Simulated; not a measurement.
# Pd, r2SCAN: a self-consistent calculation at fixed positions

Program: an electronic-structure code (development build), plane waves with its own PAW datasets. The system is an isolated atom, molecule or cluster in a periodic box.

## Input

Lengths are in Å, energies in eV and positions fractional. Keys for the starting density, mixing and convergence are left out.

```yaml
crystal:
  lattice:
    - [9.627739, 0.0, 0.0]
    - [0.0, 9.627739, 0.0]
    - [0.0, 0.0, 9.627739]
  atoms:
    - { symbol: Pd, position: [0.5, 0.5, 0.5], spin: 2.0 }
kpoints:
  mp_grid: { grid: [1, 1, 1], shift: [0.0, 0.0, 0.0] }
magnetization:
  spin_polarized: true
scf:
  occupations: { method: cold, width: 0.094 }
hamiltonian:
  pseudopotentials: { kind: paw }
  xc: r2scan
basis:
  ecutwfc: 500
```

## Result

- Free energy: -6981.6543 eV per cell, -6981.6543 eV per atom (its zero depends on the PAW datasets)
- Energy extrapolated to zero smearing: -6981.6543 eV per cell
- Valence electrons: 18
- k-points at the start of the run: 1 (the crystal's symmetry wasn't imposed)
- Spin: collinear, with every site's spin moment under 0.01 μB

Electrons near each atom are the smooth valence density's integral over a sphere (radii in Å: Pd 1.40). The spheres may overlap, only waves up to 11 Å⁻¹ are summed, and the values aren't ionic charges.

| Atom | Electrons |
|---|---|
| Pd 1 | 17.03 |

Long-wave Fourier components of the smooth valence density, as its integral over the cell times exp(-iG·r), in electrons:

| h k l | d, Å | Re | Im |
|---|---|---|---|
| 0 0 1 | 9.628 | -17.2 | 0.00 |
| 0 1 0 | 9.628 | -17.2 | 0.00 |
| 1 0 0 | 9.628 | -17.2 | 0.00 |
| 0 1 1 | 6.808 | 16.5 | 0.00 |
| 0 1 -1 | 6.808 | 16.5 | 0.00 |
| 1 0 1 | 6.808 | 16.5 | 0.00 |
| 1 0 -1 | 6.808 | 16.5 | 0.00 |
| 1 1 0 | 6.808 | 16.5 | 0.00 |
| 1 -1 0 | 6.808 | 16.5 | 0.00 |
| 1 1 1 | 5.559 | -15.8 | 0.00 |
| 1 1 -1 | 5.559 | -15.8 | 0.00 |
| 1 -1 1 | 5.559 | -15.8 | 0.00 |
| 1 -1 -1 | 5.559 | -15.8 | 0.00 |
| 0 0 2 | 4.814 | 15.1 | 0.00 |

This state isn't known to be the ground state.
